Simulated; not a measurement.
# Li8Co4Sn4S16, r2SCAN: a self-consistent calculation at fixed positions

Program: an electronic-structure code (development build), plane waves with its own PAW datasets. The cell is a slab in vacuum. It was generated, and needn't be a real material.

## Input

Lengths are in Å, energies in eV and positions fractional. Keys for the starting density, mixing and convergence are left out.

```yaml
crystal:
  lattice:
    - [6.349046, 0.0, 0.0]
    - [0.137457, -7.947241, 0.0]
    - [0.0, 0.0, 28.30494437]
  atoms:
    - { symbol: Li, position: [0.293914, 0.452946, 0.4198156] }
    - { symbol: Li, position: [0.275288, 0.450335, 0.65750598] }
    - { symbol: Li, position: [0.791226, 0.949203, 0.3424223] }
    - { symbol: Li, position: [0.785637, 0.95731, 0.5777637] }
    - { symbol: Li, position: [0.306311, 0.20524, 0.30030089] }
    - { symbol: Li, position: [0.304169, 0.220198, 0.53776684] }
    - { symbol: Li, position: [0.795451, 0.715914, 0.4609802] }
    - { symbol: Li, position: [0.796668, 0.709637, 0.69969911] }
    - { symbol: Co, position: [0.792463, 0.211917, 0.45790728], spin: 3.0 }
    - { symbol: Co, position: [0.79045, 0.219584, 0.69399287], spin: -3.0 }
    - { symbol: Co, position: [0.294018, 0.705008, 0.30447152], spin: 3.0 }
    - { symbol: Co, position: [0.296665, 0.711288, 0.53855068], spin: -3.0 }
    - { symbol: Sn, position: [0.29622, 0.958126, 0.4232007] }
    - { symbol: Sn, position: [0.286477, 0.96783, 0.65871507] }
    - { symbol: Sn, position: [0.791368, 0.453738, 0.34084787] }
    - { symbol: Sn, position: [0.788547, 0.463817, 0.57638671] }
    - { symbol: S, position: [0.426154, 0.199411, 0.45911468] }
    - { symbol: S, position: [0.412607, 0.214591, 0.69459952] }
    - { symbol: S, position: [0.930307, 0.705386, 0.30281187] }
    - { symbol: S, position: [0.92168, 0.710262, 0.54106842] }
    - { symbol: S, position: [0.921138, 0.959117, 0.42485191] }
    - { symbol: S, position: [0.912203, 0.974206, 0.66059746] }
    - { symbol: S, position: [0.417306, 0.457549, 0.33804073] }
    - { symbol: S, position: [0.416934, 0.464009, 0.57626943] }
    - { symbol: S, position: [0.415327, 0.953821, 0.34399419] }
    - { symbol: S, position: [0.407815, 0.956157, 0.57967563] }
    - { symbol: S, position: [0.915601, 0.458482, 0.42022397] }
    - { symbol: S, position: [0.903398, 0.45453, 0.65673649] }
    - { symbol: S, position: [0.417327, 0.707075, 0.4619851] }
    - { symbol: S, position: [0.408614, 0.714378, 0.69798631] }
    - { symbol: S, position: [0.925696, 0.205758, 0.30037008] }
    - { symbol: S, position: [0.925385, 0.210754, 0.53646663] }
kpoints:
  mp_grid: { grid: [3, 3, 1], shift: [0.5, 0.0, 0.0] }
magnetization:
  spin_polarized: true
scf:
  occupations: { method: fermi_dirac, width: 0.0446 }
hamiltonian:
  pseudopotentials: { kind: paw }
  xc: r2scan
efield:
  axis: 3
  dipole_correction: true
basis:
  ecutwfc: 500
```

## Result

- Free energy: -60839.7787 eV per cell, -1901.2431 eV per atom (its zero depends on the PAW datasets)
- Energy extrapolated to zero smearing: -60839.7787 eV per cell
- Valence electrons: 244
- k-points at the start of the run: 5
- Spin: collinear

Electrons near each atom are the smooth valence density's integral over a sphere (radii in Å: Li 1.40, Co 1.39, Sn 1.40, S 1.32). The spheres may overlap, only waves up to 11 Å⁻¹ are summed, and the values aren't ionic charges. The spin moments are the program's own, from other spheres that don't overlap.

| Atom | Electrons | Spin moment, μB |
|---|---|---|
| Li 1 | 2.82 | 0.00 |
| Li 2 | 2.91 | 0.00 |
| Li 3 | 2.84 | 0.01 |
| Li 4 | 2.84 | 0.00 |
| Li 5 | 2.69 | 0.00 |
| Li 6 | 2.95 | 0.00 |
| Li 7 | 2.94 | 0.00 |
| Li 8 | 2.60 | 0.00 |
| Co 9 | 16.28 | 2.43 |
| Co 10 | 16.16 | -2.41 |
| Co 11 | 16.10 | 2.44 |
| Co 12 | 16.29 | -2.42 |
| Sn 13 | 12.43 | 0.00 |
| Sn 14 | 12.40 | 0.00 |
| Sn 15 | 12.35 | 0.00 |
| Sn 16 | 12.37 | 0.00 |
| S 17 | 5.47 | 0.05 |
| S 18 | 5.39 | -0.07 |
| S 19 | 5.35 | 0.10 |
| S 20 | 5.43 | -0.05 |
| S 21 | 5.44 | 0.06 |
| S 22 | 5.44 | -0.06 |
| S 23 | 5.44 | 0.06 |
| S 24 | 5.44 | -0.06 |
| S 25 | 5.43 | 0.06 |
| S 26 | 5.43 | -0.06 |
| S 27 | 5.42 | 0.06 |
| S 28 | 5.46 | -0.07 |
| S 29 | 5.43 | -0.05 |
| S 30 | 5.30 | -0.01 |
| S 31 | 5.30 | 0.01 |
| S 32 | 5.37 | 0.06 |

Long-wave Fourier components of the smooth valence density, as its integral over the cell times exp(-iG·r), in electrons:

| h k l | d, Å | Re | Im |
|---|---|---|---|
| 0 0 1 | 28.305 | -165 | -0.61 |
| 0 0 2 | 14.152 | 14.7 | 0.26 |
| 0 0 3 | 9.435 | 54.1 | 0.02 |
| 0 1 0 | 7.947 | -1.01 | -1.26 |
| 0 1 1 | 7.651 | 16.2 | 12.3 |
| 0 1 -1 | 7.651 | -15.9 | -11.4 |
| 0 0 4 | 7.076 | -8.38 | 0.95 |
| 0 1 2 | 6.929 | -3.00 | -1.10 |
| 0 1 -2 | 6.929 | 5.24 | 3.81 |
| 1 0 0 | 6.348 | -0.56 | -0.66 |
| 1 0 1 | 6.194 | -9.28 | -2.12 |
| 1 0 -1 | 6.194 | 10.8 | 2.45 |
| 0 1 3 | 6.078 | -26.6 | -26.5 |
| 0 1 -3 | 6.078 | 25.0 | 21.1 |

This state isn't known to be the ground state.
